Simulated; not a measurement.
# K4N4C3S4, r2SCAN: a self-consistent calculation at fixed positions

Program: an electronic-structure code (development build), plane waves with its own PAW datasets. The cell is a crystal's, with a point defect. It was generated, and needn't be a real material.

## Input

Lengths are in Å, energies in eV and positions fractional. Keys for the starting density, mixing and convergence are left out.

```yaml
crystal:
  lattice:
    - [6.726657, 0.112876, -0.063422]
    - [0.128468, 7.486809, -0.195593]
    - [-0.063184, -0.171209, 6.973721]
  atoms:
    - { symbol: K, position: [0.217241, 0.995653, 0.752315] }
    - { symbol: K, position: [0.788786, 0.498308, 0.252408] }
    - { symbol: K, position: [0.783351, 0.000935, 0.25258] }
    - { symbol: K, position: [0.210495, 0.502094, 0.750186] }
    - { symbol: "N", position: [0.07551, 0.250181, 0.395855] }
    - { symbol: "N", position: [0.920122, 0.2492, 0.896317] }
    - { symbol: "N", position: [0.079317, 0.747349, 0.10074] }
    - { symbol: "N", position: [0.921605, 0.744959, 0.598481] }
    - { symbol: C, position: [0.205167, 0.258175, 0.274171] }
    - { symbol: C, position: [0.791768, 0.252369, 0.783099] }
    - { symbol: C, position: [0.79671, 0.753933, 0.716327] }
    - { symbol: S, position: [0.382639, 0.248696, 0.091905] }
    - { symbol: S, position: [0.615608, 0.255232, 0.600928] }
    - { symbol: S, position: [0.386738, 0.743108, 0.410283] }
    - { symbol: S, position: [0.609616, 0.752351, 0.90501] }
kpoints:
  mp_grid: { grid: [3, 3, 3], shift: [0.5, 0.0, 0.0] }
magnetization:
  spin_polarized: false
scf:
  occupations: { method: cold, width: 0.2284 }
  lower_state_search: "off"
hamiltonian:
  pseudopotentials: { kind: paw }
  xc: r2scan
total_charge: -2
basis:
  ecutwfc: 500
```

## Result

- Free energy: -12080.5430 eV per cell, -805.3695 eV per atom (its zero depends on the PAW datasets)
- Energy extrapolated to zero smearing: -12080.5430 eV per cell
- Valence electrons: 94
- k-points at the start of the run: 14
- Spin: not polarised

Electrons near each atom are the smooth valence density's integral over a sphere (radii in Å: K 1.40, N 1.02, C 1.06, S 1.32). The spheres may overlap, only waves up to 11 Å⁻¹ are summed, and the values aren't ionic charges.

| Atom | Electrons |
|---|---|
| K 1 | 7.86 |
| K 2 | 7.85 |
| K 3 | 7.86 |
| K 4 | 7.85 |
| N 5 | 5.19 |
| N 6 | 5.37 |
| N 7 | 4.32 |
| N 8 | 5.29 |
| C 9 | 4.45 |
| C 10 | 4.81 |
| C 11 | 4.57 |
| S 12 | 5.50 |
| S 13 | 5.56 |
| S 14 | 5.14 |
| S 15 | 5.36 |

Long-wave Fourier components of the smooth valence density, as its integral over the cell times exp(-iG·r), in electrons:

| h k l | d, Å | Re | Im |
|---|---|---|---|
| 0 1 0 | 7.477 | -0.66 | -2.65 |
| 0 0 1 | 6.966 | -0.65 | 3.34 |
| 1 0 0 | 6.723 | 10.8 | 2.92 |
| 0 1 -1 | 5.229 | 3.69 | -1.40 |
| 1 1 0 | 5.084 | -2.69 | -0.83 |
| 0 1 1 | 4.974 | -2.53 | -0.98 |
| 1 -1 0 | 4.918 | 1.56 | 1.23 |
| 1 0 -1 | 4.880 | -6.40 | -0.46 |
| 1 0 1 | 4.796 | 6.50 | 0.21 |
| 1 1 -1 | 4.202 | -0.50 | -3.02 |
| 1 -1 1 | 4.057 | 1.86 | -3.25 |
| 1 1 1 | 4.017 | -1.46 | 3.00 |
| 1 -1 -1 | 3.980 | -0.69 | 2.91 |
| 0 2 0 | 3.738 | -13.9 | 0.26 |

This state isn't known to be the ground state.
